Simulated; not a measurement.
# Se8P8, PBE: a self-consistent calculation at fixed positions

Program: an electronic-structure code (development build), plane waves with its own PAW datasets. The cell is a known structure type with other elements put in, at an estimated volume. It was generated, and needn't be a real material.

## Input

Lengths are in Å, energies in eV and positions fractional. Keys for the starting density, mixing and convergence are left out.

```yaml
crystal:
  lattice:
    - [5.062982, 4.687831, 0.0]
    - [5.062982, -4.687831, 0.0]
    - [1.987999, 0.0, -8.843021]
  atoms:
    - { symbol: Se, position: [0.538, 0.462, 0.25] }
    - { symbol: Se, position: [0.462, 0.538, 0.75] }
    - { symbol: P, position: [0.5362, 0.764, 0.13] }
    - { symbol: P, position: [0.236, 0.4638, 0.37] }
    - { symbol: P, position: [0.4638, 0.236, 0.87] }
    - { symbol: P, position: [0.764, 0.5362, 0.63] }
    - { symbol: Se, position: [0.0508, 0.9492, 0.25] }
    - { symbol: Se, position: [0.9492, 0.0508, 0.75] }
    - { symbol: Se, position: [0.4905, 0.9015, 0.3343] }
    - { symbol: Se, position: [0.0985, 0.5095, 0.1657] }
    - { symbol: Se, position: [0.5095, 0.0985, 0.6657] }
    - { symbol: Se, position: [0.9015, 0.4905, 0.8343] }
    - { symbol: P, position: [0.2007, 0.7959, 0.4334] }
    - { symbol: P, position: [0.2041, 0.7993, 0.0666] }
    - { symbol: P, position: [0.7993, 0.2041, 0.5666] }
    - { symbol: P, position: [0.7959, 0.2007, 0.9334] }
kpoints:
  mp_grid: { grid: [3, 3, 2], shift: [0.5, 0.5, 0.5] }
magnetization:
  spin_polarized: false
scf:
  occupations: { method: gaussian, width: 0.0122 }
  lower_state_search: "off"
hamiltonian:
  pseudopotentials: { kind: paw }
  xc: pbe
basis:
  ecutwfc: 420
```

## Result

- Free energy: -49797.4771 eV per cell, -3112.3423 eV per atom (its zero depends on the PAW datasets)
- Energy extrapolated to zero smearing: -49797.4771 eV per cell
- Valence electrons: 168
- k-points at the start of the run: 6
- Spin: not polarised

Electrons near each atom are the smooth valence density's integral over a sphere (radii in Å: Se 1.40, P 1.39). The spheres may overlap, only waves up to 11 Å⁻¹ are summed, and the values aren't ionic charges.

| Atom | Electrons |
|---|---|
| Se 1 | 15.26 |
| Se 2 | 15.26 |
| P 3 | 4.72 |
| P 4 | 4.72 |
| P 5 | 4.72 |
| P 6 | 4.72 |
| Se 7 | 15.26 |
| Se 8 | 15.26 |
| Se 9 | 15.27 |
| Se 10 | 15.27 |
| Se 11 | 15.27 |
| Se 12 | 15.27 |
| P 13 | 4.74 |
| P 14 | 4.74 |
| P 15 | 4.74 |
| P 16 | 4.74 |

Long-wave Fourier components of the smooth valence density, as the integral over the cell of the density times exp(-iG·r), in electrons:

| h k l | d, Å | Re | Im |
|---|---|---|---|
| 1 0 0 | 6.801 | -8.40 | 0.00 |
| 0 1 0 | 6.801 | -8.40 | 0.00 |
| 1 0 1 | 5.833 | -7.51 | 0.00 |
| 0 1 1 | 5.833 | 7.51 | 0.00 |
| 1 0 -1 | 5.036 | 46.2 | 0.00 |
| 0 1 -1 | 5.036 | -46.2 | 0.00 |
| 1 1 0 | 4.940 | 21.1 | 0.00 |
| 1 -1 0 | 4.688 | -8.66 | 0.00 |
| 0 0 2 | 4.421 | -70.9 | 0.00 |
| 1 -1 1 | 4.142 | 1.92 | 0.00 |
| 1 -1 -1 | 4.142 | -1.92 | 0.00 |
| 1 0 2 | 3.993 | 0.29 | 0.00 |
| 0 1 2 | 3.993 | 0.29 | 0.00 |
| 1 1 2 | 3.725 | -5.94 | 0.00 |

This state isn't known to be the ground state.
